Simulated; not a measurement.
# CrBa, a composed functional: a self-consistent calculation at fixed positions

Program: an electronic-structure code (development build), plane waves with its own PAW datasets. The cell is a known structure type with other elements put in, at an estimated volume. It was generated, and needn't be a real material.

## Input

Lengths are in Å, energies in eV and positions fractional. Keys for the starting density, mixing and convergence are left out.

```yaml
crystal:
  lattice:
    - [0.0, 2.75104979, 2.75104979]
    - [2.75104979, 0.0, 2.75104979]
    - [2.75104979, 2.75104979, 0.0]
  atoms:
    - { symbol: Cr, position: [0.0, 0.0, 0.0] }
    - { symbol: Ba, position: [0.5, 0.5, 0.5] }
kpoints:
  mp_grid: { grid: [6, 6, 6], shift: [0.0, 0.0, 0.0] }
magnetization:
  spin_polarized: false
scf:
  occupations: { method: gaussian, width: 0.0267 }
  lower_state_search: "off"
hamiltonian:
  pseudopotentials: { kind: paw }
  xc:
    exchange: { pbe: { weight: 1.0, kappa: 0.455, mu: 0.2156 } }
    correlation: { pbe: { weight: 1.0, beta: 0.0484 } }
basis:
  ecutwfc: 420
```

## Result

- Free energy: -9311.2873 eV per cell, -4655.6436 eV per atom (its zero depends on the PAW datasets)
- Energy extrapolated to zero smearing: -9311.2860 eV per cell
- Valence electrons: 24
- k-points at the start of the run: 16
- Spin: not polarised

Electrons near each atom are the smooth valence density's integral over a sphere (radii in Å: Cr 1.40, Ba 1.40). The spheres may overlap, only waves up to 11 Å⁻¹ are summed, and the values aren't ionic charges.

| Atom | Electrons |
|---|---|
| Cr 1 | 13.50 |
| Ba 2 | 7.81 |

Long-wave Fourier components of the smooth valence density, as its integral over the cell times exp(-iG·r), in electrons:

| h k l | d, Å | Re | Im |
|---|---|---|---|
| 0 0 1 | 3.177 | 6.02 | 0.00 |
| 0 1 0 | 3.177 | 6.02 | 0.00 |
| 1 0 0 | 3.177 | 6.02 | 0.00 |
| 1 1 1 | 3.177 | 6.02 | 0.00 |
| 0 1 1 | 2.751 | 11.7 | 0.00 |
| 1 0 1 | 2.751 | 11.7 | 0.00 |
| 1 1 0 | 2.751 | 11.7 | 0.00 |
| 0 1 -1 | 1.945 | 7.22 | 0.00 |
| 1 0 -1 | 1.945 | 7.22 | 0.00 |
| 1 1 2 | 1.945 | 7.22 | 0.00 |
| 1 2 1 | 1.945 | 7.22 | 0.00 |
| 1 -1 0 | 1.945 | 7.22 | 0.00 |
| 2 1 1 | 1.945 | 7.22 | 0.00 |
| 0 1 2 | 1.659 | 5.22 | 0.00 |

This state isn't known to be the ground state.
